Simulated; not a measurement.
# BeK4As2, r2SCAN: a self-consistent calculation at fixed positions

Program: an electronic-structure code (development build), plane waves with its own PAW datasets. The cell is strained, with displaced atoms. It was generated, and needn't be a real material.

## Input

Lengths are in Å, energies in eV and positions fractional. Keys for the starting density, mixing and convergence are left out.

```yaml
crystal:
  lattice:
    - [2.741807, 4.826665, 0.028791]
    - [-2.875353, 4.903769, -0.000492]
    - [0.088848, -3.21874, 8.727801]
  atoms:
    - { symbol: Be, position: [0.985829, 0.996924, 0.000376] }
    - { symbol: K, position: [0.366556, 0.375887, 0.127804] }
    - { symbol: K, position: [0.629549, 0.614259, 0.863692] }
    - { symbol: As, position: [0.079773, 0.082892, 0.245307] }
    - { symbol: As, position: [0.918489, 0.913638, 0.757434] }
    - { symbol: K, position: [0.211056, 0.202662, 0.620603] }
    - { symbol: K, position: [0.790892, 0.790068, 0.375296] }
kpoints:
  mp_grid: { grid: [4, 4, 2], shift: [0.0, 0.0, 0.0] }
magnetization:
  spin_polarized: false
scf:
  occupations: { method: fermi_dirac, width: 0.0282 }
  lower_state_search: "off"
hamiltonian:
  pseudopotentials: { kind: paw }
  xc: r2scan
basis:
  ecutwfc: 500
```

## Result

- Free energy: -15996.2664 eV per cell, -2285.1809 eV per atom (its zero depends on the PAW datasets)
- Energy extrapolated to zero smearing: -15996.2664 eV per cell
- Valence electrons: 68
- k-points at the start of the run: 20
- Spin: not polarised

Electrons near each atom are the smooth valence density's integral over a sphere (radii in Å: Be 1.31, K 1.40, As 1.40). The spheres may overlap, only waves up to 11 Å⁻¹ are summed, and the values aren't ionic charges.

| Atom | Electrons |
|---|---|
| Be 1 | 1.90 |
| K 2 | 7.84 |
| K 3 | 7.84 |
| As 4 | 14.10 |
| As 5 | 14.11 |
| K 6 | 7.83 |
| K 7 | 7.83 |

Long-wave Fourier components of the smooth valence density, as its integral over the cell times exp(-iG·r), in electrons:

| h k l | d, Å | Re | Im |
|---|---|---|---|
| 0 0 1 | 8.737 | 2.15 | 0.12 |
| 0 1 0 | 4.832 | 17.2 | 0.04 |
| 1 1 -1 | 4.777 | 17.5 | 0.55 |
| 1 0 0 | 4.737 | 17.8 | 0.10 |
| 0 1 -1 | 4.617 | 3.38 | 0.17 |
| 1 1 0 | 4.569 | 2.39 | 0.13 |
| 1 0 -1 | 4.495 | 3.97 | 0.47 |
| 0 0 2 | 4.368 | -24.8 | 0.38 |
| 0 1 1 | 3.924 | -16.7 | -0.51 |
| 1 0 1 | 3.898 | -16.0 | -0.34 |
| 1 1 -2 | 3.894 | -15.9 | -0.20 |
| 0 1 -2 | 3.599 | 2.14 | -0.73 |
| 1 1 1 | 3.576 | 1.52 | 0.85 |
| 1 0 -2 | 3.522 | 2.38 | -1.10 |

This state isn't known to be the ground state.
